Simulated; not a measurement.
# Au2ThIn, PBE: a self-consistent calculation at fixed positions

Program: an electronic-structure code (development build), plane waves with its own PAW datasets. The cell is a known structure type with other elements put in, then strained and with its atoms displaced. It was generated, and needn't be a real material.

## Input

Lengths are in Å, energies in eV and positions fractional. Keys for the starting density, mixing and convergence are left out.

```yaml
crystal:
  lattice:
    - [-0.026598, 3.464763, 3.467053]
    - [3.622668, -0.151188, 3.591642]
    - [3.629554, 3.596238, -0.158073]
  atoms:
    - { symbol: Au, position: [0.205672, 0.274687, 0.259775] }
    - { symbol: Au, position: [0.840964, 0.719298, 0.745718] }
    - { symbol: Th, position: [0.50211, 0.529436, 0.480853] }
    - { symbol: In, position: [0.989067, 0.975828, 0.045612] }
kpoints:
  mp_grid: { grid: [5, 4, 4], shift: [0.0, 0.5, 0.5] }
magnetization:
  spin_polarized: false
scf:
  occupations: { method: fermi_dirac }
  lower_state_search: "off"
hamiltonian:
  pseudopotentials: { kind: paw }
  xc: pbe
basis:
  ecutwfc: 420
```

## Result

- Free energy: -45132.1046 eV per cell, -11283.0261 eV per atom (its zero depends on the PAW datasets)
- Energy extrapolated to zero smearing: -45132.0659 eV per cell
- Valence electrons: 63
- k-points at the start of the run: 40
- Spin: not polarised

Electrons near each atom are the smooth valence density's integral over a sphere (radii in Å: Au 1.40, Th 1.40, In 1.40). The spheres may overlap, only waves up to 11 Å⁻¹ are summed, and the values aren't ionic charges.

| Atom | Electrons |
|---|---|
| Au 1 | 17.90 |
| Au 2 | 17.94 |
| Th 3 | 8.57 |
| In 4 | 11.44 |

Long-wave Fourier components of the smooth valence density, as its integral over the cell times exp(-iG·r), in electrons:

| h k l | d, Å | Re | Im |
|---|---|---|---|
| 0 0 1 | 4.290 | 1.44 | -3.54 |
| 0 1 0 | 4.280 | -2.01 | 2.58 |
| 1 0 0 | 4.086 | 15.1 | -1.04 |
| 1 1 1 | 4.046 | -2.58 | 0.71 |
| 0 1 1 | 3.639 | -12.5 | -1.57 |
| 1 1 0 | 3.600 | -12.3 | 4.18 |
| 1 0 1 | 3.598 | -11.0 | 2.80 |
| 0 1 -1 | 2.651 | 29.3 | 2.72 |
| 1 0 -1 | 2.572 | 26.3 | -0.40 |
| 1 -1 0 | 2.566 | 25.2 | -2.81 |
| 1 1 2 | 2.551 | 27.9 | -5.27 |
| 1 2 1 | 2.547 | 28.5 | -2.61 |
| 2 1 1 | 2.451 | 22.9 | -4.56 |
| 1 1 -1 | 2.226 | 8.04 | 2.66 |

This state isn't known to be the ground state.
